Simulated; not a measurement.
# Te2Rb2K2, r2SCAN: a self-consistent calculation at fixed positions

Program: an electronic-structure code (development build), plane waves with its own PAW datasets. The cell is a known structure type with other elements put in, then strained and with its atoms displaced. It was generated, and needn't be a real material.

## Input

Lengths are in Å, energies in eV and positions fractional. Keys for the starting density, mixing and convergence are left out.

```yaml
crystal:
  lattice:
    - [5.402442, -0.051681, 0.084685]
    - [-0.051681, 5.42623, -0.212411]
    - [0.135051, -0.338742, 8.325135]
  atoms:
    - { symbol: Te, position: [0.239266, 0.246957, 0.194476] }
    - { symbol: Te, position: [0.75426, 0.737982, 0.783221] }
    - { symbol: Rb, position: [0.757304, 0.248282, 0.002386] }
    - { symbol: Rb, position: [0.260804, 0.746393, 0.99671] }
    - { symbol: K, position: [0.265422, 0.252516, 0.666428] }
    - { symbol: K, position: [0.739926, 0.738374, 0.326523] }
kpoints:
  mp_grid: { grid: [4, 4, 2], shift: [0.5, 0.5, 0.0] }
magnetization:
  spin_polarized: false
scf:
  occupations: { method: fermi_dirac }
  lower_state_search: "off"
hamiltonian:
  pseudopotentials: { kind: paw }
  xc: r2scan
basis:
  ecutwfc: 500
```

## Result

- Free energy: -23635.8078 eV per cell, -3939.3013 eV per atom (its zero depends on the PAW datasets)
- Energy extrapolated to zero smearing: -23635.8078 eV per cell
- Valence electrons: 68
- k-points at the start of the run: 16
- Spin: not polarised

Electrons near each atom are the smooth valence density's integral over a sphere (radii in Å: Te 1.40, Rb 1.40, K 1.40). The spheres may overlap, only waves up to 11 Å⁻¹ are summed, and the values aren't ionic charges.

| Atom | Electrons |
|---|---|
| Te 1 | 14.26 |
| Te 2 | 14.23 |
| Rb 3 | 7.58 |
| Rb 4 | 7.58 |
| K 5 | 7.79 |
| K 6 | 7.79 |

Long-wave Fourier components of the smooth valence density, as the integral over the cell of the density times exp(-iG·r), in electrons:

| h k l | d, Å | Re | Im |
|---|---|---|---|
| 0 0 1 | 8.303 | 16.2 | 0.47 |
| 0 1 0 | 5.412 | -1.52 | -0.07 |
| 1 0 0 | 5.400 | 0.01 | 0.04 |
| 0 1 -1 | 4.708 | 13.3 | -0.64 |
| 1 0 1 | 4.592 | -11.8 | -2.12 |
| 1 0 -1 | 4.464 | 13.1 | -0.77 |
| 0 1 1 | 4.378 | -12.6 | -2.23 |
| 0 0 2 | 4.151 | -15.5 | -3.09 |
| 1 -1 0 | 3.856 | 24.1 | -0.37 |
| 1 1 0 | 3.790 | -23.8 | -2.09 |
| 1 -1 1 | 3.607 | -7.83 | 1.16 |
| 1 1 -1 | 3.493 | 11.1 | -0.49 |
| 0 1 -2 | 3.428 | 21.6 | -1.22 |
| 1 1 1 | 3.405 | 7.68 | -1.05 |

This state isn't known to be the ground state.
